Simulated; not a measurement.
# Se4Sn4, a composed functional: a self-consistent calculation at fixed positions

Program: an electronic-structure code (development build), plane waves with its own PAW datasets. The cell is a known structure type with other elements put in, then strained and with its atoms displaced. It was generated, and needn't be a real material.

## Input

Lengths are in Å, energies in eV and positions fractional. Keys for the starting density, mixing and convergence are left out.

```yaml
crystal:
  lattice:
    - [11.146538, -0.000972, -0.004375]
    - [-0.000344, 3.950803, 0.000127]
    - [-0.001775, 0.000145, 4.525694]
  atoms:
    - { symbol: Se, position: [0.152564, 0.771983, 0.515781] }
    - { symbol: Se, position: [0.365348, 0.228007, 0.02233] }
    - { symbol: Se, position: [0.637113, 0.747758, 0.001577] }
    - { symbol: Se, position: [0.852812, 0.259905, 0.49511] }
    - { symbol: Sn, position: [0.369217, 0.742185, 0.6084] }
    - { symbol: Sn, position: [0.13513, 0.27631, 0.098569] }
    - { symbol: Sn, position: [0.891781, 0.747068, 0.899864] }
    - { symbol: Sn, position: [0.617857, 0.235093, 0.387795] }
kpoints:
  mp_grid: { grid: [2, 5, 4], shift: [0.5, 0.5, 0.0] }
magnetization:
  spin_polarized: false
scf:
  occupations: { method: fermi_dirac, width: 0.0832 }
  lower_state_search: "off"
hamiltonian:
  pseudopotentials: { kind: paw }
  xc: { exchange: r2scan, correlation: pbe }
basis:
  ecutwfc: 500
```

## Result

- Free energy: -46066.5173 eV per cell, -5758.3147 eV per atom (its zero depends on the PAW datasets)
- Energy extrapolated to zero smearing: -46066.5165 eV per cell
- Valence electrons: 120
- k-points at the start of the run: 20
- Spin: not polarised

Electrons near each atom are the smooth valence density's integral over a sphere (radii in Å: Se 1.40, Sn 1.40). The spheres may overlap, only waves up to 11 Å⁻¹ are summed, and the values aren't ionic charges.

| Atom | Electrons |
|---|---|
| Se 1 | 15.22 |
| Se 2 | 15.16 |
| Se 3 | 15.11 |
| Se 4 | 15.11 |
| Sn 5 | 12.22 |
| Sn 6 | 12.15 |
| Sn 7 | 12.03 |
| Sn 8 | 12.16 |

Long-wave Fourier components of the smooth valence density, as its integral over the cell times exp(-iG·r), in electrons:

| h k l | d, Å | Re | Im |
|---|---|---|---|
| 1 0 0 | 11.146 | -1.91 | -2.50 |
| 2 0 0 | 5.573 | -11.2 | 0.20 |
| 0 0 1 | 4.526 | 0.77 | -1.19 |
| 1 0 -1 | 4.194 | -10.0 | -3.06 |
| 1 0 1 | 4.192 | -7.94 | 2.94 |
| 0 1 0 | 3.951 | 1.14 | 0.19 |
| 1 -1 0 | 3.724 | -3.64 | -2.75 |
| 1 1 0 | 3.724 | -0.33 | -0.06 |
| 3 0 0 | 3.716 | -1.75 | 5.44 |
| 2 0 -1 | 3.515 | 23.6 | -1.47 |
| 2 0 1 | 3.512 | -14.5 | 0.06 |
| 2 -1 0 | 3.223 | -10.4 | -0.82 |
| 2 1 0 | 3.223 | 9.89 | 0.00 |
| 0 1 1 | 2.976 | -23.2 | 0.13 |

This state isn't known to be the ground state.
